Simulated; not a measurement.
# SrBi2O6, PBE: a self-consistent calculation at fixed positions

Program: an electronic-structure code (development build), plane waves with its own PAW datasets. The cell is disordered. It was generated, and needn't be a real material.

## Input

Lengths are in Å, energies in eV and positions fractional. Keys for the starting density, mixing and convergence are left out.

```yaml
crystal:
  lattice:
    - [5.007697, 0.140954, -0.398368]
    - [-0.183403, 4.952111, 0.249312]
    - [0.920291, -0.22312, 5.934787]
  atoms:
    - { symbol: Sr, position: [0.224505, 0.327751, 0.887637] }
    - { symbol: Bi, position: [0.773052, 0.08183, 0.507893] }
    - { symbol: Bi, position: [0.286737, 0.713085, 0.34704] }
    - { symbol: O, position: [0.694563, 0.12051, 0.086686] }
    - { symbol: O, position: [0.9677, 0.829178, 0.821056] }
    - { symbol: O, position: [0.412177, 0.830574, 0.730363] }
    - { symbol: O, position: [0.72539, 0.600351, 0.646344] }
    - { symbol: O, position: [0.865834, 0.474047, 0.250718] }
    - { symbol: O, position: [0.719752, 0.574292, 0.971823] }
kpoints:
  mp_grid: { grid: [4, 4, 3], shift: [0.0, 0.5, 0.5] }
magnetization:
  spin_polarized: false
scf:
  occupations: { method: fermi_dirac }
  lower_state_search: "off"
hamiltonian:
  pseudopotentials: { kind: paw }
  xc: pbe
basis:
  ecutwfc: 420
```

## Result

- Free energy: -31726.1494 eV per cell, -3525.1277 eV per atom (its zero depends on the PAW datasets)
- Energy extrapolated to zero smearing: -31726.0250 eV per cell
- Valence electrons: 76
- k-points at the start of the run: 24
- Spin: not polarised

Electrons near each atom are the smooth valence density's integral over a sphere (radii in Å: Sr 1.40, Bi 1.40, O 0.95). The spheres may overlap, only waves up to 11 Å⁻¹ are summed, and the values aren't ionic charges.

| Atom | Electrons |
|---|---|
| Sr 1 | 7.96 |
| Bi 2 | 12.57 |
| Bi 3 | 12.58 |
| O 4 | 5.30 |
| O 5 | 5.32 |
| O 6 | 5.40 |
| O 7 | 5.34 |
| O 8 | 5.38 |
| O 9 | 5.25 |

Long-wave Fourier components of the smooth valence density, as its integral over the cell times exp(-iG·r), in electrons:

| h k l | d, Å | Re | Im |
|---|---|---|---|
| 0 0 1 | 5.994 | -4.74 | 3.02 |
| 1 0 0 | 5.011 | 0.74 | 11.2 |
| 0 1 0 | 4.961 | -1.27 | 9.68 |
| 1 0 1 | 3.991 | -0.03 | -2.71 |
| 0 1 1 | 3.837 | -9.47 | -1.73 |
| 0 1 -1 | 3.807 | -4.93 | -9.87 |
| 1 0 -1 | 3.713 | 2.43 | -1.33 |
| 1 -1 0 | 3.550 | -10.1 | 6.58 |
| 1 1 0 | 3.502 | 7.02 | 0.30 |
| 1 -1 1 | 3.118 | 12.0 | 6.62 |
| 1 1 1 | 3.102 | -9.39 | -9.16 |
| 0 0 2 | 2.997 | -0.57 | 7.02 |
| 1 -1 -1 | 2.994 | 5.72 | -23.4 |
| 1 1 -1 | 2.952 | -11.9 | 6.88 |

This state isn't known to be the ground state.
